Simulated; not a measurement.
# Tb2Zn4, r2SCAN: a self-consistent calculation at fixed positions

Program: an electronic-structure code (development build), plane waves with its own PAW datasets. The cell is a crystal's, with a point defect. It was generated, and needn't be a real material.

## Input

Lengths are in Å, energies in eV and positions fractional. Keys for the starting density, mixing and convergence are left out.

```yaml
crystal:
  lattice:
    - [-2.249764, 3.607612, 3.955298]
    - [4.482267, -0.044523, 0.031659]
    - [2.178975, 3.472807, -3.870401]
  atoms:
    - { symbol: Tb, position: [0.802005, 0.547072, 0.702566] }
    - { symbol: Zn, position: [0.257096, 0.419155, 0.333726] }
    - { symbol: Zn, position: [0.221157, 0.14197, 0.864163] }
    - { symbol: Tb, position: [0.66599, 0.182896, 0.259925] }
    - { symbol: Zn, position: [0.791154, 0.810118, 0.100215] }
    - { symbol: Zn, position: [0.385651, 0.844308, 0.714419] }
kpoints:
  mp_grid: { grid: [4, 5, 4], shift: [0.5, 0.0, 0.5] }
magnetization:
  spin_polarized: false
scf:
  occupations: { method: fermi_dirac }
  lower_state_search: standard
hamiltonian:
  pseudopotentials: { kind: paw }
  xc: r2scan
basis:
  ecutwfc: 500
```

## Result

- Free energy: -33204.4405 eV per cell, -5534.0734 eV per atom (its zero depends on the PAW datasets)
- Energy extrapolated to zero smearing: -33204.2962 eV per cell
- Valence electrons: 86
- k-points at the start of the run: 40
- Spin: not polarised

Electrons near each atom are the smooth valence density's integral over a sphere (radii in Å: Tb 1.40, Zn 1.40). The spheres may overlap, only waves up to 11 Å⁻¹ are summed, and the values aren't ionic charges.

| Atom | Electrons |
|---|---|
| Tb 1 | 16.88 |
| Zn 2 | 11.02 |
| Zn 3 | 11.25 |
| Tb 4 | 17.10 |
| Zn 5 | 11.53 |
| Zn 6 | 11.28 |

Long-wave Fourier components of the smooth valence density, as the integral over the cell of the density times exp(-iG·r), in electrons:

| h k l | d, Å | Re | Im |
|---|---|---|---|
| 1 0 0 | 5.321 | -6.73 | 10.9 |
| 0 0 1 | 5.197 | 2.26 | 2.18 |
| 1 0 -1 | 3.928 | -5.81 | -1.31 |
| 0 1 0 | 3.917 | -1.01 | -3.74 |
| 1 -1 -1 | 3.869 | -6.67 | -3.15 |
| 1 -1 0 | 3.821 | -0.29 | -7.92 |
| 0 1 1 | 3.752 | -3.75 | -0.62 |
| 1 0 1 | 3.539 | 13.5 | 6.85 |
| 1 1 0 | 2.747 | -14.3 | -2.10 |
| 2 -1 -1 | 2.740 | -7.02 | 2.52 |
| 0 1 -1 | 2.738 | 24.4 | 3.72 |
| 1 -1 -2 | 2.680 | 22.9 | 0.20 |
| 2 0 0 | 2.661 | -34.4 | 6.69 |
| 2 -1 0 | 2.650 | 28.1 | -12.7 |

This state isn't known to be the ground state. Spin polarisation was switched off, and a magnetic state may lie much lower.
